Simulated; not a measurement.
# Au2Ho2, PBE +U: a self-consistent calculation at fixed positions

Program: an electronic-structure code (development build), plane waves with its own PAW datasets. The cell matches entry 1510177 of the Crystallography Open Database, at 0.983 times its volume per atom.

## Input

Lengths are in Å, energies in eV and positions fractional. Keys for the starting density, mixing and convergence are left out.

```yaml
crystal:
  lattice:
    - [3.52055075, 0.0, 3.52055075]
    - [0.0, 3.52055075, 0.0]
    - [3.52055075, 0.0, -3.52055075]
  atoms:
    - { symbol: Au, position: [0.0, 0.0, 0.0] }
    - { symbol: Au, position: [0.5, 0.0, 0.5] }
    - { symbol: Ho, position: [0.0, 0.5, 0.5], spin: 4.0 }
    - { symbol: Ho, position: [0.5, 0.5, 0.0], spin: -4.0 }
kpoints:
  mp_grid: { grid: [4, 5, 4], shift: [0.0, 0.0, 0.0] }
magnetization:
  spin_polarized: true
scf:
  occupations: { method: fermi_dirac }
hamiltonian:
  pseudopotentials: { kind: paw }
  xc: pbe
  hubbard:
    projectors: all-electron-ortho-atomic
    sites: [{ species: Ho, l: f, u: 5.83, j: 0.91 }]
basis:
  ecutwfc: 420
```

## Result

- Free energy: -48941.8841 eV per cell, -12235.4710 eV per atom (its zero depends on the PAW datasets)
- Energy extrapolated to zero smearing: -48941.8461 eV per cell
- Valence electrons: 80
- k-points at the start of the run: 42 (the crystal's symmetry wasn't imposed)
- Spin: collinear
- Total spin moment of the cell: about 0.0 μB

Electrons near each atom are the smooth valence density's integral over a sphere (radii in Å: Au 1.40, Ho 1.40). The spheres may overlap, only waves up to 11 Å⁻¹ are summed, and the values aren't ionic charges. The spin moments are the program's own, from other spheres that don't overlap.

| Atom | Electrons | Spin moment, μB |
|---|---|---|
| Au 1 | 17.93 | 0.00 |
| Au 2 | 17.93 | 0.00 |
| Ho 3 | 18.78 | 4.08 |
| Ho 4 | 18.78 | -4.08 |

Long-wave Fourier components of the smooth valence density, as its integral over the cell times exp(-iG·r), in electrons:

| h k l | d, Å | Re | Im |
|---|---|---|---|
| 0 1 0 | 3.521 | -2.98 | 0.00 |
| 1 0 1 | 3.521 | -2.96 | 0.00 |
| 1 0 -1 | 3.521 | -2.96 | 0.00 |
| 0 0 2 | 2.489 | 42.3 | 0.00 |
| 1 1 1 | 2.489 | 42.3 | 0.00 |
| 1 1 -1 | 2.489 | 42.3 | 0.00 |
| 1 -1 1 | 2.489 | 42.3 | 0.00 |
| 1 -1 -1 | 2.489 | 42.3 | 0.00 |
| 2 0 0 | 2.489 | 42.3 | 0.00 |
| 0 1 2 | 2.033 | -4.69 | 0.00 |
| 0 1 -2 | 2.033 | -4.70 | 0.00 |
| 2 1 0 | 2.033 | -4.69 | 0.00 |
| 2 -1 0 | 2.033 | -4.69 | 0.00 |
| 0 2 0 | 1.760 | 26.5 | 0.00 |

This state isn't known to be the ground state. An open f shell has many self-consistent states, and a run often ends in a higher one.
